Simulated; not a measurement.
# Ag4O4Rb4, RPBE: a self-consistent calculation at fixed positions

Program: an electronic-structure code (development build), plane waves with its own PAW datasets. The cell is strained, with displaced atoms. It was generated, and needn't be a real material.

## Input

Lengths are in Å, energies in eV and positions fractional. Keys for the starting density, mixing and convergence are left out.

```yaml
crystal:
  lattice:
    - [-0.106861, -0.014596, 5.540408]
    - [4.8986, -4.755368, 2.688638]
    - [5.304206, 5.054113, -2.877576]
  atoms:
    - { symbol: Ag, position: [0.121916, 0.013266, 0.29166] }
    - { symbol: Ag, position: [0.132082, 0.706077, 0.981545] }
    - { symbol: Ag, position: [0.847968, 0.995031, 0.71222] }
    - { symbol: Ag, position: [0.810349, 0.297565, 0.965992] }
    - { symbol: O, position: [0.005696, 0.308706, 0.286234] }
    - { symbol: O, position: [0.304208, 0.708224, 0.293505] }
    - { symbol: O, position: [0.004239, 0.711428, 0.72022] }
    - { symbol: O, position: [0.730647, 0.305241, 0.710525] }
    - { symbol: Rb, position: [0.166262, 0.319193, 0.691524] }
    - { symbol: Rb, position: [0.463655, 0.321678, 0.314593] }
    - { symbol: Rb, position: [0.821691, 0.699755, 0.286379] }
    - { symbol: Rb, position: [0.518616, 0.663165, 0.716421] }
kpoints:
  mp_grid: { grid: [4, 3, 3], shift: [0.0, 0.5, 0.5] }
magnetization:
  spin_polarized: false
scf:
  occupations: { method: methfessel_paxton, width: 0.0126 }
  lower_state_search: "off"
hamiltonian:
  pseudopotentials: { kind: paw }
  xc: rpbe
basis:
  ecutwfc: 420
```

## Result

- Free energy: -45764.4696 eV per cell, -3813.7058 eV per atom (its zero depends on the PAW datasets)
- Energy extrapolated to zero smearing: -45764.4696 eV per cell
- Valence electrons: 136
- k-points at the start of the run: 19
- Spin: not polarised

Electrons near each atom are the smooth valence density's integral over a sphere (radii in Å: Ag 1.40, O 0.95, Rb 1.40). The spheres may overlap, only waves up to 11 Å⁻¹ are summed, and the values aren't ionic charges.

| Atom | Electrons |
|---|---|
| Ag 1 | 18.20 |
| Ag 2 | 18.30 |
| Ag 3 | 18.31 |
| Ag 4 | 18.30 |
| O 5 | 5.58 |
| O 6 | 5.55 |
| O 7 | 5.71 |
| O 8 | 5.69 |
| Rb 9 | 7.54 |
| Rb 10 | 7.55 |
| Rb 11 | 7.52 |
| Rb 12 | 7.56 |

Long-wave Fourier components of the smooth valence density, as the integral over the cell of the density times exp(-iG·r), in electrons:

| h k l | d, Å | Re | Im |
|---|---|---|---|
| 0 0 1 | 7.274 | 11.3 | 5.96 |
| 0 1 0 | 6.854 | 5.14 | -0.45 |
| 0 1 1 | 5.092 | -12.0 | 0.01 |
| 1 0 -1 | 4.943 | 39.0 | 2.58 |
| 0 1 -1 | 4.891 | -12.4 | 4.86 |
| 1 1 -1 | 4.826 | 37.0 | -1.30 |
| 1 0 0 | 4.811 | 39.5 | 4.48 |
| 1 1 0 | 4.790 | 39.2 | 4.19 |
| 0 0 2 | 3.637 | -33.0 | 10.9 |
| 1 0 -2 | 3.617 | -13.0 | -3.84 |
| 1 1 -2 | 3.534 | -6.85 | -4.48 |
| 1 -1 -1 | 3.503 | -12.3 | 1.65 |
| 1 1 1 | 3.491 | -5.49 | 6.46 |
| 1 0 1 | 3.466 | -14.3 | 4.38 |

This state isn't known to be the ground state.
